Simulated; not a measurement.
# Y, PBE: a self-consistent calculation at fixed positions

Program: an electronic-structure code (development build), plane waves with its own PAW datasets. The system is an isolated atom, molecule or cluster in a periodic box.

## Input

Lengths are in Å, energies in eV and positions fractional. Keys for the starting density, mixing and convergence are left out.

```yaml
crystal:
  lattice:
    - [6.188524, 0.0, 0.0]
    - [0.0, 9.129668, 0.0]
    - [0.0, 0.0, 5.821103]
  atoms:
    - { symbol: "Y", position: [0.426668, 0.766298, 0.161301] }
kpoints:
  mp_grid: { grid: [1, 1, 1], shift: [0.0, 0.0, 0.0] }
magnetization:
  spin_polarized: false
scf:
  occupations: { method: fermi_dirac }
  lower_state_search: "off"
hamiltonian:
  pseudopotentials: { kind: paw }
  xc: pbe
basis:
  ecutwfc: 420
```

## Result

- Free energy: -3845.5702 eV per cell, -3845.5702 eV per atom (its zero depends on the PAW datasets)
- Energy extrapolated to zero smearing: -3845.4484 eV per cell
- Valence electrons: 11
- k-points at the start of the run: 1
- Spin: not polarised

Electrons near each atom are the smooth valence density's integral over a sphere (radii in Å: Y 1.40). The spheres may overlap, only waves up to 11 Å⁻¹ are summed, and the values aren't ionic charges.

| Atom | Electrons |
|---|---|
| Y 1 | 8.62 |

Long-wave Fourier components of the smooth valence density, as its integral over the cell times exp(-iG·r), in electrons:

| h k l | d, Å | Re | Im |
|---|---|---|---|
| 0 1 0 | 9.130 | 1.00 | 9.76 |
| 1 0 0 | 6.189 | -7.62 | -3.78 |
| 0 0 1 | 5.821 | 4.35 | -6.98 |
| 1 1 0 | 5.123 | 2.75 | -7.33 |
| 1 -1 0 | 5.123 | -4.18 | 6.62 |
| 0 1 1 | 4.908 | 6.82 | 3.34 |
| 0 1 -1 | 4.908 | -6.00 | 4.65 |
| 0 2 0 | 4.565 | -7.39 | 1.53 |
| 1 0 1 | 4.240 | -5.85 | 3.61 |
| 1 0 -1 | 4.240 | -0.66 | -6.83 |
| 1 1 1 | 3.846 | -3.92 | -5.10 |
| 1 1 -1 | 3.846 | 6.30 | -1.27 |
| 1 -1 1 | 3.846 | 2.80 | 5.79 |
| 1 -1 -1 | 3.846 | -6.43 | -0.04 |

This state isn't known to be the ground state.
